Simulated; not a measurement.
# Cr2F4, PBEsol +U: a self-consistent calculation at fixed positions

Program: an electronic-structure code (development build), plane waves with its own PAW datasets. The cell is strained, with displaced atoms. It was generated, and needn't be a real material.

## Input

Lengths are in Å, energies in eV and positions fractional. Keys for the starting density, mixing and convergence are left out.

```yaml
crystal:
  lattice:
    - [4.607041, 0.002467, -0.009653]
    - [0.00246, 4.627313, 0.04518]
    - [-0.393406, 0.033142, 3.411558]
  atoms:
    - { symbol: Cr, position: [0.982897, 0.969481, 0.028669] }
    - { symbol: Cr, position: [0.52677, 0.521584, 0.462368] }
    - { symbol: F, position: [0.331195, 0.273749, 0.049719] }
    - { symbol: F, position: [0.200896, 0.803624, 0.441174] }
    - { symbol: F, position: [0.694257, 0.713357, 0.98448] }
    - { symbol: F, position: [0.797294, 0.239034, 0.56859] }
kpoints:
  mp_grid: { grid: [4, 4, 5], shift: [0.5, 0.5, 0.0] }
magnetization:
  spin_polarized: true
scf:
  occupations: { method: fermi_dirac, width: 0.0132 }
hamiltonian:
  pseudopotentials: { kind: paw }
  xc: pbesol
  hubbard:
    projectors: atomic
    sites: [{ species: Cr, l: d, u: 5.95, j: 0.59 }]
    double_counting: amf
basis:
  ecutwfc: 420
```

## Result

- Free energy: -9907.0013 eV per cell, -1651.1669 eV per atom (its zero depends on the PAW datasets)
- Energy extrapolated to zero smearing: -9907.0013 eV per cell
- Valence electrons: 56
- k-points at the start of the run: 40
- Spin: collinear, with every site's spin moment under 0.01 μB

Electrons near each atom are the smooth valence density's integral over a sphere (radii in Å: Cr 1.40, F 0.96). The spheres may overlap, only waves up to 11 Å⁻¹ are summed, and the values aren't ionic charges.

| Atom | Electrons |
|---|---|
| Cr 1 | 13.94 |
| Cr 2 | 13.77 |
| F 3 | 6.72 |
| F 4 | 6.81 |
| F 5 | 6.83 |
| F 6 | 6.79 |

Long-wave Fourier components of the smooth valence density, as its integral over the cell times exp(-iG·r), in electrons:

| h k l | d, Å | Re | Im |
|---|---|---|---|
| 0 1 0 | 4.627 | 0.03 | 3.18 |
| 1 0 0 | 4.576 | -1.41 | 3.51 |
| 0 0 1 | 3.410 | 0.73 | -5.05 |
| 1 1 0 | 3.259 | 20.6 | -1.09 |
| 1 -1 0 | 3.248 | 20.5 | -3.88 |
| 1 0 -1 | 2.901 | 15.8 | -1.05 |
| 0 1 1 | 2.771 | 15.7 | 0.93 |
| 0 1 -1 | 2.720 | 10.6 | 0.66 |
| 1 0 1 | 2.593 | 4.58 | 1.24 |
| 1 -1 -1 | 2.474 | 19.4 | 4.50 |
| 1 1 -1 | 2.442 | -17.7 | 8.24 |
| 0 2 0 | 2.313 | -1.98 | 2.40 |
| 2 0 0 | 2.288 | 1.42 | -0.05 |
| 1 1 1 | 2.278 | -14.0 | 3.59 |

This state isn't known to be the ground state.
